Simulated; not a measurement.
# Pr9In3N3, a composed functional: a self-consistent calculation at fixed positions

Program: an electronic-structure code (development build), plane waves with its own PAW datasets. The cell is a slab in vacuum. It was generated, and needn't be a real material.

## Input

Lengths are in Å, energies in eV and positions fractional. Keys for the starting density, mixing and convergence are left out.

```yaml
crystal:
  lattice:
    - [5.113687, 0.0, 0.0]
    - [0.214799, -5.02691, 0.0]
    - [0.0, 0.0, 30.64455107]
  atoms:
    - { symbol: Pr, position: [0.495716, 0.521669, 0.28695117] }
    - { symbol: Pr, position: [0.519958, 0.533652, 0.46422155] }
    - { symbol: Pr, position: [0.528523, 0.624272, 0.62862152] }
    - { symbol: Pr, position: [0.528177, 0.051567, 0.37027253] }
    - { symbol: Pr, position: [0.545914, 0.105747, 0.55200194] }
    - { symbol: Pr, position: [0.588767, 0.172696, 0.72262606] }
    - { symbol: Pr, position: [0.015234, 0.503784, 0.36769933] }
    - { symbol: Pr, position: [0.049758, 0.592399, 0.54968077] }
    - { symbol: Pr, position: [0.08697, 0.674302, 0.72098608] }
    - { symbol: In, position: [0.042437, 0.006268, 0.27737395] }
    - { symbol: In, position: [0.067863, 0.068245, 0.46280629] }
    - { symbol: In, position: [0.06652, 0.168308, 0.6411218] }
    - { symbol: "N", position: [0.505799, 0.565603, 0.36908727] }
    - { symbol: "N", position: [0.511391, 0.56827, 0.54513185] }
    - { symbol: "N", position: [0.556031, 0.666944, 0.72185674] }
kpoints:
  mp_grid: { grid: [4, 4, 1], shift: [0.0, 0.0, 0.0] }
magnetization:
  spin_polarized: false
scf:
  occupations: { method: gaussian, width: 0.2388 }
  lower_state_search: "off"
hamiltonian:
  pseudopotentials: { kind: paw }
  xc: { exchange: { rpw86: 0.38, slater: 0.62 }, correlation: lda }
efield:
  axis: 3
  dipole_correction: true
basis:
  ecutwfc: 420
```

## Result

- Free energy: -79622.8471 eV per cell, -5308.1898 eV per atom (its zero depends on the PAW datasets)
- Energy extrapolated to zero smearing: -79620.9847 eV per cell
- Valence electrons: 171
- k-points at the start of the run: 10
- Spin: not polarised

Electrons near each atom are the smooth valence density's integral over a sphere (radii in Å: Pr 1.40, In 1.40, N 1.02). The spheres may overlap, only waves up to 11 Å⁻¹ are summed, and the values aren't ionic charges.

| Atom | Electrons |
|---|---|
| Pr 1 | 10.40 |
| Pr 2 | 10.41 |
| Pr 3 | 10.45 |
| Pr 4 | 10.46 |
| Pr 5 | 10.51 |
| Pr 6 | 10.43 |
| Pr 7 | 10.44 |
| Pr 8 | 10.49 |
| Pr 9 | 10.44 |
| In 10 | 11.41 |
| In 11 | 11.46 |
| In 12 | 11.50 |
| N 13 | 4.73 |
| N 14 | 4.81 |
| N 15 | 4.68 |

Long-wave Fourier components of the smooth valence density, as its integral over the cell times exp(-iG·r), in electrons:

| h k l | d, Å | Re | Im |
|---|---|---|---|
| 0 0 1 | 30.645 | -103 | 5.40 |
| 0 0 2 | 15.322 | -9.72 | -2.03 |
| 0 0 3 | 10.215 | 35.1 | -1.45 |
| 0 0 4 | 7.661 | 9.95 | -4.59 |
| 0 0 5 | 6.129 | -23.1 | 12.1 |
| 1 0 0 | 5.109 | -11.2 | -6.36 |
| 0 0 6 | 5.107 | -8.72 | -9.14 |
| 1 0 1 | 5.040 | 5.66 | 1.45 |
| 1 0 -1 | 5.040 | 10.9 | 7.15 |
| 0 1 0 | 5.027 | -10.6 | -0.14 |
| 0 1 1 | 4.961 | 6.67 | -0.19 |
| 0 1 -1 | 4.961 | 11.0 | 4.57 |
| 1 0 2 | 4.847 | -2.65 | -1.95 |
| 1 0 -2 | 4.847 | -1.92 | 0.44 |

This state isn't known to be the ground state.
